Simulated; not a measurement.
# Eu6Ga10, a composed functional: a self-consistent calculation at fixed positions

Program: an electronic-structure code (development build), plane waves with its own PAW datasets. The cell matches entry 1524452 of the Crystallography Open Database, at 0.967 times its volume per atom.

## Input

Lengths are in Å, energies in eV and positions fractional. Keys for the starting density, mixing and convergence are left out.

```yaml
crystal:
  lattice:
    - [-15.16313888, 0.0, 0.0]
    - [0.0, -2.26314768, 5.44797053]
    - [0.0, 2.26314768, 5.44797053]
  atoms:
    - { symbol: Eu, position: [0.0, 0.736, 0.736] }
    - { symbol: Ga, position: [0.84, 0.307, 0.307] }
    - { symbol: Ga, position: [0.16, 0.307, 0.307] }
    - { symbol: Ga, position: [0.641, 0.895, 0.895] }
    - { symbol: Ga, position: [0.359, 0.895, 0.895] }
    - { symbol: Ga, position: [0.5, 0.772, 0.772] }
    - { symbol: Ga, position: [0.0, 0.425, 0.425] }
    - { symbol: Eu, position: [0.3535, 0.193, 0.193] }
    - { symbol: Eu, position: [0.6465, 0.193, 0.193] }
    - { symbol: Eu, position: [0.5, 0.489, 0.489] }
    - { symbol: Eu, position: [0.8627, 0.011, 0.011] }
    - { symbol: Eu, position: [0.1373, 0.011, 0.011] }
    - { symbol: Ga, position: [0.712, 0.484, 0.484] }
    - { symbol: Ga, position: [0.288, 0.484, 0.484] }
    - { symbol: Ga, position: [0.777, 0.718, 0.718] }
    - { symbol: Ga, position: [0.223, 0.718, 0.718] }
kpoints:
  mp_grid: { grid: [2, 4, 4], shift: [0.0, 0.5, 0.5] }
magnetization:
  spin_polarized: false
scf:
  occupations: { method: fermi_dirac }
  lower_state_search: "off"
hamiltonian:
  pseudopotentials: { kind: paw }
  xc: { exchange: pbe, correlation: lda }
basis:
  ecutwfc: 420
```

## Result

- Free energy: -91178.7167 eV per cell, -5698.6698 eV per atom (its zero depends on the PAW datasets)
- Energy extrapolated to zero smearing: -91177.3560 eV per cell
- Valence electrons: 232
- k-points at the start of the run: 12
- Spin: not polarised

Electrons near each atom are the smooth valence density's integral over a sphere (radii in Å: Eu 1.40, Ga 1.40). The spheres may overlap, only waves up to 11 Å⁻¹ are summed, and the values aren't ionic charges.

| Atom | Electrons |
|---|---|
| Eu 1 | 14.74 |
| Ga 2 | 12.12 |
| Ga 3 | 12.12 |
| Ga 4 | 12.14 |
| Ga 5 | 12.14 |
| Ga 6 | 12.14 |
| Ga 7 | 12.09 |
| Eu 8 | 14.83 |
| Eu 9 | 14.83 |
| Eu 10 | 14.82 |
| Eu 11 | 14.80 |
| Eu 12 | 14.80 |
| Ga 13 | 12.08 |
| Ga 14 | 12.08 |
| Ga 15 | 12.11 |
| Ga 16 | 12.11 |

Long-wave Fourier components of the smooth valence density, as its integral over the cell times exp(-iG·r), in electrons:

| h k l | d, Å | Re | Im |
|---|---|---|---|
| 1 0 0 | 15.163 | -2.73 | 0.00 |
| 2 0 0 | 7.582 | -17.7 | 0.00 |
| 0 1 1 | 5.448 | -7.96 | 22.9 |
| 1 1 1 | 5.127 | -0.71 | 1.79 |
| 1 -1 -1 | 5.127 | -0.71 | -1.79 |
| 3 0 0 | 5.054 | 3.55 | 0.00 |
| 2 1 1 | 4.424 | 3.09 | 10.3 |
| 2 -1 -1 | 4.424 | 3.09 | -10.3 |
| 0 0 1 | 4.180 | -4.39 | 4.25 |
| 0 1 0 | 4.180 | -4.39 | 4.25 |
| 1 0 1 | 4.030 | 0.39 | -4.58 |
| 1 0 -1 | 4.030 | 0.39 | 4.58 |
| 1 1 0 | 4.030 | 0.39 | -4.58 |
| 1 -1 0 | 4.030 | 0.39 | 4.58 |

A later search on this cell and these settings reached a state 12 meV per atom lower, so the state above isn't the ground state.
